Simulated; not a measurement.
# Lu4F10Sb2, PBE: a self-consistent calculation at fixed positions

Program: an electronic-structure code (development build), plane waves with its own PAW datasets. The cell is a known structure type with other elements put in, then strained and with its atoms displaced. It was generated, and needn't be a real material.

## Input

Lengths are in Å, energies in eV and positions fractional. Keys for the starting density, mixing and convergence are left out.

```yaml
crystal:
  lattice:
    - [5.799068, 0.009192, 0.005269]
    - [2.889485, -6.318999, 0.00238]
    - [-0.005476, -0.000242, -6.028103]
  atoms:
    - { symbol: Lu, position: [0.751485, 0.500648, 0.748969] }
    - { symbol: Lu, position: [0.255669, 0.504159, 0.250225] }
    - { symbol: F, position: [0.343704, 0.76478, 0.973371] }
    - { symbol: F, position: [0.655321, 0.230269, 0.462116] }
    - { symbol: F, position: [0.118316, 0.230572, 0.039669] }
    - { symbol: F, position: [0.88897, 0.766053, 0.539509] }
    - { symbol: F, position: [0.650147, 0.240432, 0.032824] }
    - { symbol: F, position: [0.357419, 0.760275, 0.53852] }
    - { symbol: F, position: [0.883243, 0.766369, 0.969502] }
    - { symbol: F, position: [0.115453, 0.237733, 0.468524] }
    - { symbol: F, position: [0.230127, 0.538626, 0.749101] }
    - { symbol: F, position: [0.765249, 0.464878, 0.246023] }
    - { symbol: Lu, position: [0.570589, 0.864315, 0.250037] }
    - { symbol: Lu, position: [0.431758, 0.141942, 0.752496] }
    - { symbol: Sb, position: [0.088752, 0.816094, 0.746034] }
    - { symbol: Sb, position: [0.908412, 0.186353, 0.255202] }
kpoints:
  mp_grid: { grid: [4, 3, 3], shift: [0.0, 0.0, 0.5] }
magnetization:
  spin_polarized: false
scf:
  occupations: { method: fermi_dirac }
  lower_state_search: "off"
hamiltonian:
  pseudopotentials: { kind: paw }
  xc: pbe
basis:
  ecutwfc: 420
```

## Result

- Free energy: -79972.9416 eV per cell, -4998.3088 eV per atom (its zero depends on the PAW datasets)
- Energy extrapolated to zero smearing: -79972.7157 eV per cell
- Valence electrons: 200
- k-points at the start of the run: 19
- Spin: not polarised

Electrons near each atom are the smooth valence density's integral over a sphere (radii in Å: Lu 1.40, F 0.96, Sb 1.40). The spheres may overlap, only waves up to 11 Å⁻¹ are summed, and the values aren't ionic charges.

| Atom | Electrons |
|---|---|
| Lu 1 | 22.80 |
| Lu 2 | 22.80 |
| F 3 | 6.80 |
| F 4 | 6.84 |
| F 5 | 6.82 |
| F 6 | 6.85 |
| F 7 | 6.81 |
| F 8 | 6.81 |
| F 9 | 6.81 |
| F 10 | 6.82 |
| F 11 | 6.90 |
| F 12 | 6.90 |
| Lu 13 | 22.89 |
| Lu 14 | 22.90 |
| Sb 15 | 14.74 |
| Sb 16 | 14.75 |

Long-wave Fourier components of the smooth valence density, as its integral over the cell times exp(-iG·r), in electrons:

| h k l | d, Å | Re | Im |
|---|---|---|---|
| 0 1 0 | 6.324 | -13.3 | 0.19 |
| 0 0 1 | 6.028 | -0.26 | -0.26 |
| 1 0 0 | 5.278 | -13.5 | 0.48 |
| 1 1 0 | 5.265 | -11.9 | 1.13 |
| 0 1 1 | 4.363 | -2.15 | -0.54 |
| 0 1 -1 | 4.363 | 2.31 | 0.46 |
| 1 0 -1 | 3.974 | -2.02 | -1.44 |
| 1 1 -1 | 3.969 | 1.72 | 1.29 |
| 1 0 1 | 3.967 | 0.43 | 0.71 |
| 1 1 1 | 3.962 | -2.47 | -1.06 |
| 1 -1 0 | 3.415 | -19.0 | -0.08 |
| 1 2 0 | 3.405 | -21.7 | 0.83 |
| 0 2 0 | 3.162 | -16.6 | -1.08 |
| 0 0 2 | 3.014 | -58.4 | -1.30 |

This state isn't known to be the ground state.
